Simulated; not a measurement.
# Ta8Al2Ge6, a composed functional: a self-consistent calculation at fixed positions

Program: an electronic-structure code (development build), plane waves with its own PAW datasets. The cell is a known structure type with other elements put in, then strained and with its atoms displaced. It was generated, and needn't be a real material.

## Input

Lengths are in Å, energies in eV and positions fractional. Keys for the starting density, mixing and convergence are left out.

```yaml
crystal:
  lattice:
    - [1.871468, 3.089521, 0.074346]
    - [-1.594144, 2.929408, 0.0369]
    - [0.290096, 0.497575, 28.021028]
  atoms:
    - { symbol: Ta, position: [0.323745, 0.336884, 0.054075] }
    - { symbol: Ta, position: [0.660651, 0.659181, 0.555708] }
    - { symbol: Ta, position: [0.334597, 0.345138, 0.446505] }
    - { symbol: Ta, position: [0.664299, 0.662075, 0.944594] }
    - { symbol: Ta, position: [0.999283, 0.006565, 0.159051] }
    - { symbol: Ta, position: [0.993557, 0.023025, 0.657601] }
    - { symbol: Ta, position: [0.005381, 0.013726, 0.341688] }
    - { symbol: Ta, position: [0.983367, 0.017665, 0.841882] }
    - { symbol: Al, position: [0.333196, 0.333095, 0.24986] }
    - { symbol: Al, position: [0.657445, 0.678446, 0.749438] }
    - { symbol: Ge, position: [0.655915, 0.674396, 0.107031] }
    - { symbol: Ge, position: [0.31751, 0.335326, 0.608403] }
    - { symbol: Ge, position: [0.655043, 0.675809, 0.393548] }
    - { symbol: Ge, position: [0.339067, 0.334902, 0.891463] }
    - { symbol: Ge, position: [0.002008, 0.988271, 0.000487] }
    - { symbol: Ge, position: [0.990975, 0.019332, 0.499299] }
kpoints:
  mp_grid: { grid: [6, 6, 1], shift: [0.5, 0.0, 0.0] }
magnetization:
  spin_polarized: false
scf:
  occupations: { method: fermi_dirac, width: 0.0822 }
  lower_state_search: "off"
hamiltonian:
  pseudopotentials: { kind: paw }
  xc: { exchange: r2scan, correlation: pbe }
basis:
  ecutwfc: 500
```

## Result

- Free energy: -106425.4895 eV per cell, -6651.5931 eV per atom (its zero depends on the PAW datasets)
- Energy extrapolated to zero smearing: -106425.4263 eV per cell
- Valence electrons: 194
- k-points at the start of the run: 18
- Spin: not polarised

Electrons near each atom are the smooth valence density's integral over a sphere (radii in Å: Ta 1.40, Al 1.40, Ge 1.40). The spheres may overlap, only waves up to 11 Å⁻¹ are summed, and the values aren't ionic charges.

| Atom | Electrons |
|---|---|
| Ta 1 | 11.52 |
| Ta 2 | 11.47 |
| Ta 3 | 11.53 |
| Ta 4 | 11.47 |
| Ta 5 | 11.12 |
| Ta 6 | 11.19 |
| Ta 7 | 11.12 |
| Ta 8 | 11.17 |
| Al 9 | 1.66 |
| Al 10 | 1.65 |
| Ge 11 | 13.97 |
| Ge 12 | 14.11 |
| Ge 13 | 14.00 |
| Ge 14 | 14.04 |
| Ge 15 | 13.86 |
| Ge 16 | 13.89 |

Long-wave Fourier components of the smooth valence density, as its integral over the cell times exp(-iG·r), in electrons:

| h k l | d, Å | Re | Im |
|---|---|---|---|
| 0 0 1 | 28.003 | -0.14 | 0.33 |
| 0 0 2 | 14.002 | 52.1 | -0.10 |
| 0 0 3 | 9.334 | -0.24 | 0.10 |
| 0 0 4 | 7.001 | -38.0 | 0.23 |
| 0 0 5 | 5.601 | 0.35 | -2.10 |
| 0 0 6 | 4.667 | 10.1 | 0.26 |
| 0 0 7 | 4.000 | 0.00 | -2.06 |
| 0 0 8 | 3.500 | 18.3 | 0.34 |
| 1 0 0 | 3.119 | 12.3 | -0.17 |
| 1 0 1 | 3.112 | 11.0 | 0.64 |
| 0 0 9 | 3.111 | -0.16 | 0.43 |
| 1 0 -1 | 3.088 | -11.8 | -0.51 |
| 1 0 2 | 3.067 | -6.35 | -1.50 |
| 1 0 -2 | 3.022 | -4.20 | 1.17 |

This state isn't known to be the ground state.
